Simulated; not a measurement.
# Ag2GeS4, PBE: a self-consistent calculation at fixed positions

Program: an electronic-structure code (development build), plane waves with its own PAW datasets. The cell is a slab in vacuum. It was generated, and needn't be a real material.

## Input

Lengths are in Å, energies in eV and positions fractional. Keys for the starting density, mixing and convergence are left out.

```yaml
crystal:
  lattice:
    - [6.45968, 0.0, 0.0]
    - [2.216029, -4.89843, 0.0]
    - [0.0, 0.0, 16.900433]
  atoms:
    - { symbol: Ag, position: [0.810213, 0.113845, 0.202396] }
    - { symbol: Ag, position: [0.196088, 0.40367, 0.135672] }
    - { symbol: Ge, position: [0.600461, 0.709416, 0.065542] }
    - { symbol: S, position: [0.276746, 0.693645, 0.030203] }
    - { symbol: S, position: [0.887224, 0.312054, 0.073144] }
    - { symbol: S, position: [0.501755, 0.938343, 0.181118] }
    - { symbol: S, position: [0.151045, 0.664755, 0.245361] }
kpoints:
  mp_grid: { grid: [3, 4, 1], shift: [0.5, 0.5, 0.0] }
magnetization:
  spin_polarized: false
scf:
  occupations: { method: fermi_dirac }
  lower_state_search: "off"
hamiltonian:
  pseudopotentials: { kind: paw }
  xc: pbe
basis:
  ecutwfc: 420
```

## Result

- Free energy: -23082.0661 eV per cell, -3297.4380 eV per atom (its zero depends on the PAW datasets)
- Energy extrapolated to zero smearing: -23081.9293 eV per cell
- Valence electrons: 76
- k-points at the start of the run: 6
- Spin: not polarised

Electrons near each atom are the smooth valence density's integral over a sphere (radii in Å: Ag 1.40, Ge 1.40, S 1.32). The spheres may overlap, only waves up to 11 Å⁻¹ are summed, and the values aren't ionic charges.

| Atom | Electrons |
|---|---|
| Ag 1 | 17.89 |
| Ag 2 | 18.15 |
| Ge 3 | 13.14 |
| S 4 | 5.19 |
| S 5 | 5.31 |
| S 6 | 5.21 |
| S 7 | 5.11 |

Long-wave Fourier components of the smooth valence density, as its integral over the cell times exp(-iG·r), in electrons:

| h k l | d, Å | Re | Im |
|---|---|---|---|
| 0 0 1 | 16.900 | 44.0 | -52.3 |
| 0 0 2 | 8.450 | -8.85 | -48.1 |
| 1 0 0 | 5.885 | 2.75 | 1.37 |
| 0 0 3 | 5.633 | -23.0 | -11.5 |
| 1 0 1 | 5.558 | -0.54 | -7.15 |
| 1 0 -1 | 5.558 | -5.48 | 4.87 |
| 0 1 0 | 4.898 | -5.46 | -2.69 |
| 1 1 0 | 4.882 | 0.41 | 4.89 |
| 1 0 2 | 4.830 | -11.3 | -5.13 |
| 1 0 -2 | 4.830 | -9.46 | -3.51 |
| 0 1 1 | 4.705 | -17.0 | 1.59 |
| 0 1 -1 | 4.705 | -1.14 | 3.26 |
| 1 1 1 | 4.691 | 6.10 | -6.59 |
| 1 1 -1 | 4.691 | -14.8 | -3.51 |

This state isn't known to be the ground state.
